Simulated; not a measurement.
# Hg4Se4Cu4Br4, PBE: a self-consistent calculation at fixed positions

Program: an electronic-structure code (development build), plane waves with its own PAW datasets. The cell is a known structure type with other elements put in, at an estimated volume. It was generated, and needn't be a real material.

## Input

Lengths are in Å, energies in eV and positions fractional. Keys for the starting density, mixing and convergence are left out.

```yaml
crystal:
  lattice:
    - [7.026555, 0.0, 0.0]
    - [0.0, 12.907011, 0.0]
    - [0.0, 0.0, 4.30291]
  atoms:
    - { symbol: Hg, position: [0.10824, 0.2606, 0.0] }
    - { symbol: Hg, position: [0.89176, 0.7394, 0.0] }
    - { symbol: Hg, position: [0.60824, 0.2394, 0.0] }
    - { symbol: Hg, position: [0.39176, 0.7606, 0.0] }
    - { symbol: Se, position: [0.3394, 0.1118, 0.0] }
    - { symbol: Se, position: [0.6606, 0.8882, 0.0] }
    - { symbol: Se, position: [0.8394, 0.3882, 0.0] }
    - { symbol: Se, position: [0.1606, 0.6118, 0.0] }
    - { symbol: Cu, position: [0.2445, 0.0461, 0.5] }
    - { symbol: Cu, position: [0.7555, 0.9539, 0.5] }
    - { symbol: Cu, position: [0.7445, 0.4539, 0.5] }
    - { symbol: Cu, position: [0.2555, 0.5461, 0.5] }
    - { symbol: Br, position: [0.3545, 0.3767, 0.5] }
    - { symbol: Br, position: [0.6455, 0.6233, 0.5] }
    - { symbol: Br, position: [0.8545, 0.1233, 0.5] }
    - { symbol: Br, position: [0.1455, 0.8767, 0.5] }
kpoints:
  mp_grid: { grid: [3, 2, 4], shift: [0.0, 0.0, 0.0] }
magnetization:
  spin_polarized: false
scf:
  occupations: { method: fermi_dirac }
  lower_state_search: "off"
hamiltonian:
  pseudopotentials: { kind: paw }
  xc: pbe
basis:
  ecutwfc: 420
```

## Result

- Free energy: -114767.4384 eV per cell, -7172.9649 eV per atom (its zero depends on the PAW datasets)
- Energy extrapolated to zero smearing: -114767.4363 eV per cell
- Valence electrons: 248
- k-points at the start of the run: 12
- Spin: not polarised

Electrons near each atom are the smooth valence density's integral over a sphere (radii in Å: Hg 1.40, Se 1.40, Cu 1.40, Br 1.40). The spheres may overlap, only waves up to 11 Å⁻¹ are summed, and the values aren't ionic charges.

| Atom | Electrons |
|---|---|
| Hg 1 | 18.59 |
| Hg 2 | 18.59 |
| Hg 3 | 18.59 |
| Hg 4 | 18.59 |
| Se 5 | 15.15 |
| Se 6 | 15.15 |
| Se 7 | 15.15 |
| Se 8 | 15.15 |
| Cu 9 | 18.57 |
| Cu 10 | 18.57 |
| Cu 11 | 18.57 |
| Cu 12 | 18.57 |
| Br 13 | 6.11 |
| Br 14 | 6.11 |
| Br 15 | 6.11 |
| Br 16 | 6.11 |

Long-wave Fourier components of the smooth valence density, as its integral over the cell times exp(-iG·r), in electrons:

| h k l | d, Å | Re | Im |
|---|---|---|---|
| 0 2 0 | 6.454 | -0.95 | 0.00 |
| 1 1 0 | 6.171 | -14.8 | 0.00 |
| 1 -1 0 | 6.171 | -14.8 | 0.00 |
| 1 2 0 | 4.753 | -60.8 | 0.00 |
| 1 -2 0 | 4.753 | 60.8 | 0.00 |
| 0 0 1 | 4.303 | 30.2 | 0.00 |
| 1 3 0 | 3.669 | 17.0 | 0.00 |
| 1 -3 0 | 3.669 | 17.0 | 0.00 |
| 0 2 1 | 3.580 | -101 | 0.00 |
| 0 2 -1 | 3.580 | -101 | 0.00 |
| 1 1 1 | 3.530 | -30.6 | 0.00 |
| 1 1 -1 | 3.530 | -30.6 | 0.00 |
| 1 -1 1 | 3.530 | -30.6 | 0.00 |
| 1 -1 -1 | 3.530 | -30.6 | 0.00 |

This state isn't known to be the ground state.
